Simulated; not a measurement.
# O2NiNa, PBE with spin-orbit coupling: a self-consistent calculation at fixed positions

Program: an electronic-structure code (development build), plane waves with its own PAW datasets. The cell matches entry 4124638 of the Crystallography Open Database, at 1.007 times its volume per atom.

## Input

Lengths are in Å, energies in eV and positions fractional. Keys for the starting density, mixing and convergence are left out.

```yaml
crystal:
  lattice:
    - [0.0, 2.866666, 0.0]
    - [2.671212, -1.433333, 0.0]
    - [-0.708989, -1.433333, -5.248205]
  atoms:
    - { symbol: O, position: [0.483, 0.761, 0.205] }
    - { symbol: O, position: [0.517, 0.239, 0.795] }
    - { symbol: Ni, position: [0.0, 0.0, 0.0], spin: 2, spin_axis: [-0.12923, -0.26125, -0.95658] }
    - { symbol: Na, position: [0.0, 0.5, 0.5] }
kpoints:
  mp_grid: { grid: [7, 7, 4], shift: [0.5, 0.5, 0.0] }
magnetization:
  noncollinear: true
  spin_orbit: true
scf:
  occupations: { method: fermi_dirac }
hamiltonian:
  pseudopotentials: { kind: paw_fr }
  xc: pbe
basis:
  ecutwfc: 420
```

## Result

- Free energy: -8460.8278 eV per cell, -2115.2070 eV per atom (its zero depends on the PAW datasets)
- Energy extrapolated to zero smearing: -8460.8086 eV per cell
- Valence electrons: 39
- k-points at the start of the run: 99
- Spin: spinor wavefunctions
- Total spin moment of the cell: about (-0.1, -0.3, -1.0) μB

Electrons near each atom are the smooth valence density's integral over a sphere (radii in Å: O 0.95, Ni 1.38, Na 1.40). The spheres may overlap, only waves up to 11 Å⁻¹ are summed, and the values aren't ionic charges. The spin moments are the program's own, under a smooth weight round each atom that overlaps its neighbours', so an atom can show some of a neighbour's spin and they needn't add up to the total.

| Atom | Electrons | Spin moment (x, y, z), μB |
|---|---|---|
| O 1 | 5.63 | -0.02, -0.04, -0.16 |
| O 2 | 5.63 | -0.02, -0.04, -0.16 |
| Ni 3 | 18.06 | -0.10, -0.20, -0.72 |
| Na 4 | 8.64 | 0.00, 0.00, -0.01 |

Long-wave Fourier components of the smooth valence density, as its integral over the cell times exp(-iG·r), in electrons:

| h k l | d, Å | Re | Im |
|---|---|---|---|
| 0 0 1 | 5.248 | 11.2 | 0.00 |
| 0 1 0 | 2.647 | 6.86 | 0.00 |
| 0 0 2 | 2.624 | 11.9 | 0.00 |
| 0 1 -1 | 2.502 | 11.1 | 0.00 |
| 1 0 -1 | 2.487 | 4.72 | 0.00 |
| 1 -1 0 | 2.487 | 4.72 | 0.00 |
| 1 0 0 | 2.416 | 10.5 | 0.00 |
| 1 -1 -1 | 2.416 | 10.5 | 0.00 |
| 0 1 1 | 2.246 | 23.9 | 0.00 |
| 1 0 -2 | 2.110 | 22.3 | 0.00 |
| 1 -1 1 | 2.110 | 22.3 | 0.00 |
| 0 1 -2 | 2.002 | 1.63 | 0.00 |
| 1 0 1 | 1.986 | 2.89 | 0.00 |
| 1 -1 -2 | 1.986 | 2.89 | 0.00 |

This state isn't known to be the ground state.
